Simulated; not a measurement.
# Zn4Pd4, a composed functional: a self-consistent calculation at fixed positions

Program: an electronic-structure code (development build), plane waves with its own PAW datasets. The cell is a slab in vacuum. It was generated, and needn't be a real material.

## Input

Lengths are in Å, energies in eV and positions fractional. Keys for the starting density, mixing and convergence are left out.

```yaml
crystal:
  lattice:
    - [4.223439, 0.0, 0.0]
    - [-0.026466, 4.173997, 0.0]
    - [0.0, 0.0, 16.581443]
  atoms:
    - { symbol: Zn, position: [0.995483, 0.470071, 0.153571] }
    - { symbol: Zn, position: [0.976568, 0.4296, 0.353514] }
    - { symbol: Zn, position: [0.489475, 0.97442, 0.151855] }
    - { symbol: Zn, position: [0.492221, 0.956627, 0.353822] }
    - { symbol: Pd, position: [0.010787, 0.991139, 0.054739] }
    - { symbol: Pd, position: [0.998563, 0.965746, 0.253779] }
    - { symbol: Pd, position: [0.499606, 0.486528, 0.052464] }
    - { symbol: Pd, position: [0.494212, 0.467706, 0.25449] }
kpoints:
  mp_grid: { grid: [4, 4, 1], shift: [0.0, 0.0, 0.0] }
magnetization:
  spin_polarized: false
scf:
  occupations: { method: fermi_dirac }
  lower_state_search: "off"
hamiltonian:
  pseudopotentials: { kind: paw }
  xc: { exchange: { pbe: 0.64, rpbe: 0.36 }, correlation: pbe }
basis:
  ecutwfc: 420
```

## Result

- Free energy: -41187.7398 eV per cell, -5148.4675 eV per atom (its zero depends on the PAW datasets)
- Energy extrapolated to zero smearing: -41187.7166 eV per cell
- Valence electrons: 120
- k-points at the start of the run: 10
- Spin: not polarised

Electrons near each atom are the smooth valence density's integral over a sphere (radii in Å: Zn 1.40, Pd 1.40). The spheres may overlap, only waves up to 11 Å⁻¹ are summed, and the values aren't ionic charges.

| Atom | Electrons |
|---|---|
| Zn 1 | 11.36 |
| Zn 2 | 11.12 |
| Zn 3 | 11.36 |
| Zn 4 | 11.11 |
| Pd 5 | 17.17 |
| Pd 6 | 17.37 |
| Pd 7 | 17.15 |
| Pd 8 | 17.37 |

Long-wave Fourier components of the smooth valence density, as its integral over the cell times exp(-iG·r), in electrons:

| h k l | d, Å | Re | Im |
|---|---|---|---|
| 0 0 1 | 16.581 | 31.8 | -85.3 |
| 0 0 2 | 8.291 | -21.1 | -18.8 |
| 0 0 3 | 5.527 | 18.3 | -8.72 |
| 1 0 0 | 4.223 | -0.10 | -0.81 |
| 0 1 0 | 4.174 | 0.62 | -2.06 |
| 0 0 4 | 4.145 | 2.67 | -28.3 |
| 1 0 1 | 4.093 | -0.30 | -1.92 |
| 1 0 -1 | 4.093 | 0.22 | -1.52 |
| 0 1 1 | 4.048 | -1.63 | -0.18 |
| 0 1 -1 | 4.048 | 1.18 | 1.00 |
| 1 0 2 | 3.763 | -2.30 | -0.95 |
| 1 0 -2 | 3.763 | 1.32 | -0.06 |
| 0 1 2 | 3.728 | 0.86 | 0.04 |
| 0 1 -2 | 3.728 | -1.13 | 0.04 |

This state isn't known to be the ground state.
